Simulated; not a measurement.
# SmBPd3V2Zr2Te2, r2SCAN: a self-consistent calculation at fixed positions

Program: an electronic-structure code (development build), plane waves with its own PAW datasets. The cell is a stack of two films. It was generated, and needn't be a real material.

## Input

Lengths are in Å, energies in eV and positions fractional. Keys for the starting density, mixing and convergence are left out.

```yaml
crystal:
  lattice:
    - [4.073592, -0.05202, 0.004826]
    - [0.05202, -4.116989, 0.029929]
    - [0.015085, -0.09355, 13.153095]
  atoms:
    - { symbol: Sm, position: [0.622921, 0.050266, 0.079804] }
    - { symbol: B, position: [0.120645, 0.555446, 0.245149] }
    - { symbol: Pd, position: [0.114722, 0.565829, 0.08337] }
    - { symbol: Pd, position: [0.120407, 0.06705, 0.249048] }
    - { symbol: Pd, position: [0.64025, 0.558155, 0.242971] }
    - { symbol: V, position: [0.383779, 0.998305, 0.644523] }
    - { symbol: V, position: [0.880234, 0.500708, 0.649462] }
    - { symbol: Zr, position: [0.403041, 0.474504, 0.418363] }
    - { symbol: Zr, position: [0.898175, 0.981715, 0.869873] }
    - { symbol: Te, position: [0.379058, 0.471681, 0.806589] }
    - { symbol: Te, position: [0.894613, 0.982006, 0.496707] }
kpoints:
  mp_grid: { grid: [5, 5, 2], shift: [0.0, 0.0, 0.0] }
magnetization:
  spin_polarized: false
scf:
  occupations: { method: fermi_dirac, width: 0.0852 }
  lower_state_search: standard
hamiltonian:
  pseudopotentials: { kind: paw }
  xc: r2scan
basis:
  ecutwfc: 500
```

## Result

- Free energy: -57582.6452 eV per cell, -5234.7859 eV per atom (its zero depends on the PAW datasets)
- Energy extrapolated to zero smearing: -57582.5040 eV per cell
- Valence electrons: 155
- k-points at the start of the run: 26
- Spin: not polarised

Electrons near each atom are the smooth valence density's integral over a sphere (radii in Å: Sm 1.40, B 1.15, Pd 1.40, V 1.40, Zr 1.40, Te 1.40). The spheres may overlap, only waves up to 11 Å⁻¹ are summed, and the values aren't ionic charges.

| Atom | Electrons |
|---|---|
| Sm 1 | 13.84 |
| B 2 | 3.38 |
| Pd 3 | 17.47 |
| Pd 4 | 17.60 |
| Pd 5 | 17.79 |
| V 6 | 11.92 |
| V 7 | 11.91 |
| Zr 8 | 9.94 |
| Zr 9 | 9.91 |
| Te 10 | 14.23 |
| Te 11 | 14.26 |

Long-wave Fourier components of the smooth valence density, as its integral over the cell times exp(-iG·r), in electrons:

| h k l | d, Å | Re | Im |
|---|---|---|---|
| 0 0 1 | 13.152 | 2.20 | -17.1 |
| 0 0 2 | 6.576 | -18.0 | -21.5 |
| 0 0 3 | 4.384 | -11.5 | 2.90 |
| 0 1 0 | 4.116 | -4.32 | 1.24 |
| 1 0 0 | 4.073 | 5.91 | -2.27 |
| 0 1 1 | 3.944 | -4.61 | 3.47 |
| 0 1 -1 | 3.912 | -7.90 | -0.06 |
| 1 0 1 | 3.893 | 0.78 | -8.24 |
| 1 0 -1 | 3.888 | -0.65 | 0.78 |
| 0 1 2 | 3.511 | 19.6 | 0.93 |
| 0 1 -2 | 3.466 | 11.9 | 5.14 |
| 1 0 2 | 3.466 | 12.0 | 3.08 |
| 1 0 -2 | 3.459 | 6.19 | 14.3 |
| 0 0 4 | 3.288 | 3.16 | -11.7 |

This state isn't known to be the ground state.
